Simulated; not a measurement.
# Pd3LuGa, a composed functional: a self-consistent calculation at fixed positions

Program: an electronic-structure code (development build), plane waves with its own PAW datasets. The cell is a known structure type with other elements put in, at an estimated volume. It was generated, and needn't be a real material.

## Input

Lengths are in Å, energies in eV and positions fractional. Keys for the starting density, mixing and convergence are left out.

```yaml
crystal:
  lattice:
    - [4.290294, 0.0, 0.0]
    - [0.0, 4.290294, 0.0]
    - [0.0, 0.0, 4.290294]
  atoms:
    - { symbol: Pd, position: [0.0, 0.5, 0.5] }
    - { symbol: Pd, position: [0.5, 0.0, 0.5] }
    - { symbol: Pd, position: [0.5, 0.5, 0.0] }
    - { symbol: Lu, position: [0.0, 0.0, 0.0] }
    - { symbol: Ga, position: [0.5, 0.5, 0.5] }
kpoints:
  mp_grid: { grid: [4, 4, 4], shift: [0.0, 0.0, 0.0] }
magnetization:
  spin_polarized: false
scf:
  occupations: { method: fermi_dirac }
  lower_state_search: "off"
hamiltonian:
  pseudopotentials: { kind: paw }
  xc: { exchange: { slater: 0.86, b88: 0.14 }, correlation: lyp }
basis:
  ecutwfc: 420
```

## Result

- Free energy: -38591.6448 eV per cell, -7718.3290 eV per atom (its zero depends on the PAW datasets)
- Energy extrapolated to zero smearing: -38591.6056 eV per cell
- Valence electrons: 92
- k-points at the start of the run: 10
- Spin: not polarised

Electrons near each atom are the smooth valence density's integral over a sphere (radii in Å: Pd 1.40, Lu 1.40, Ga 1.40). The spheres may overlap, only waves up to 11 Å⁻¹ are summed, and the values aren't ionic charges.

| Atom | Electrons |
|---|---|
| Pd 1 | 17.81 |
| Pd 2 | 17.81 |
| Pd 3 | 17.81 |
| Lu 4 | 22.88 |
| Ga 5 | 14.49 |

Long-wave Fourier components of the smooth valence density, as its integral over the cell times exp(-iG·r), in electrons:

| h k l | d, Å | Re | Im |
|---|---|---|---|
| 0 0 1 | 4.290 | -4.81 | 0.00 |
| 0 1 0 | 4.290 | -4.81 | 0.00 |
| 1 0 0 | 4.290 | -4.81 | 0.00 |
| 0 1 1 | 3.034 | 14.6 | 0.00 |
| 0 1 -1 | 3.034 | 14.6 | 0.00 |
| 1 0 1 | 3.034 | 14.6 | 0.00 |
| 1 0 -1 | 3.034 | 14.6 | 0.00 |
| 1 1 0 | 3.034 | 14.6 | 0.00 |
| 1 -1 0 | 3.034 | 14.6 | 0.00 |
| 1 1 1 | 2.477 | 36.1 | 0.00 |
| 1 1 -1 | 2.477 | 36.1 | 0.00 |
| 1 -1 1 | 2.477 | 36.1 | 0.00 |
| 1 -1 -1 | 2.477 | 36.1 | 0.00 |
| 0 0 2 | 2.145 | 45.1 | 0.00 |

This state isn't known to be the ground state.
